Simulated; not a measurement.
# O3PbTi, PBEsol with spin-orbit coupling: a self-consistent calculation at fixed positions

Program: an electronic-structure code (development build), plane waves with its own PAW datasets. The cell is strained, with displaced atoms. It was generated, and needn't be a real material.

## Input

Lengths are in Å, energies in eV and positions fractional. Keys for the starting density, mixing and convergence are left out.

```yaml
crystal:
  lattice:
    - [3.92566446, 0.04565009, -0.00960851]
    - [0.04565009, 3.90822895, 0.03412667]
    - [-0.01017682, 0.03614512, 4.04514413]
  atoms:
    - { symbol: O, position: [0.5025396, 0.01487416, 0.61335166] }
    - { symbol: O, position: [0.99624071, 0.51896258, 0.59064771] }
    - { symbol: O, position: [0.48434695, 0.49016686, 0.14361263] }
    - { symbol: Pb, position: [0.9843282, 0.99215379, 0.9882031] }
    - { symbol: Ti, position: [0.51421053, 0.49982583, 0.53805224], spin: 1, spin_axis: [-0.00252, 0.00894, 0.99996] }
kpoints:
  mp_grid: { grid: [5, 5, 5], shift: [0.0, 0.5, 0.5] }
magnetization:
  noncollinear: true
  spin_orbit: true
scf:
  occupations: { method: cold, width: 0.1599 }
hamiltonian:
  pseudopotentials: { kind: paw_fr }
  xc: pbesol
basis:
  ecutwfc: 420
```

## Result

- Free energy: -15952.5721 eV per cell, -3190.5144 eV per atom (its zero depends on the PAW datasets)
- Energy extrapolated to zero smearing: -15952.5721 eV per cell
- Valence electrons: 44
- k-points at the start of the run: 125
- Spin: spinor wavefunctions, with every site's spin moment under 0.01 μB

Electrons near each atom are the smooth valence density's integral over a sphere (radii in Å: O 0.95, Pb 1.40, Ti 1.40). The spheres may overlap, only waves up to 11 Å⁻¹ are summed, and the values aren't ionic charges.

| Atom | Electrons |
|---|---|
| O 1 | 5.70 |
| O 2 | 5.69 |
| O 3 | 5.82 |
| Pb 4 | 11.88 |
| Ti 5 | 12.80 |

Long-wave Fourier components of the smooth valence density, as the integral over the cell of the density times exp(-iG·r), in electrons:

| h k l | d, Å | Re | Im |
|---|---|---|---|
| 0 0 1 | 4.045 | -4.09 | 4.82 |
| 1 0 0 | 3.925 | -4.33 | 1.39 |
| 0 1 0 | 3.907 | -4.32 | 0.25 |
| 0 1 1 | 2.835 | 11.2 | 2.82 |
| 1 0 -1 | 2.824 | 11.2 | -2.07 |
| 1 0 1 | 2.809 | 9.89 | 1.42 |
| 1 1 0 | 2.802 | 9.33 | 1.97 |
| 0 1 -1 | 2.785 | 11.4 | -2.66 |
| 1 -1 0 | 2.737 | 9.24 | -1.07 |
| 1 1 1 | 2.313 | 7.85 | -4.37 |
| 1 1 -1 | 2.294 | 7.62 | 6.40 |
| 1 -1 -1 | 2.284 | 7.03 | 6.85 |
| 1 -1 1 | 2.250 | 8.20 | -3.82 |
| 0 0 2 | 2.022 | 9.55 | -10.4 |

This state isn't known to be the ground state.
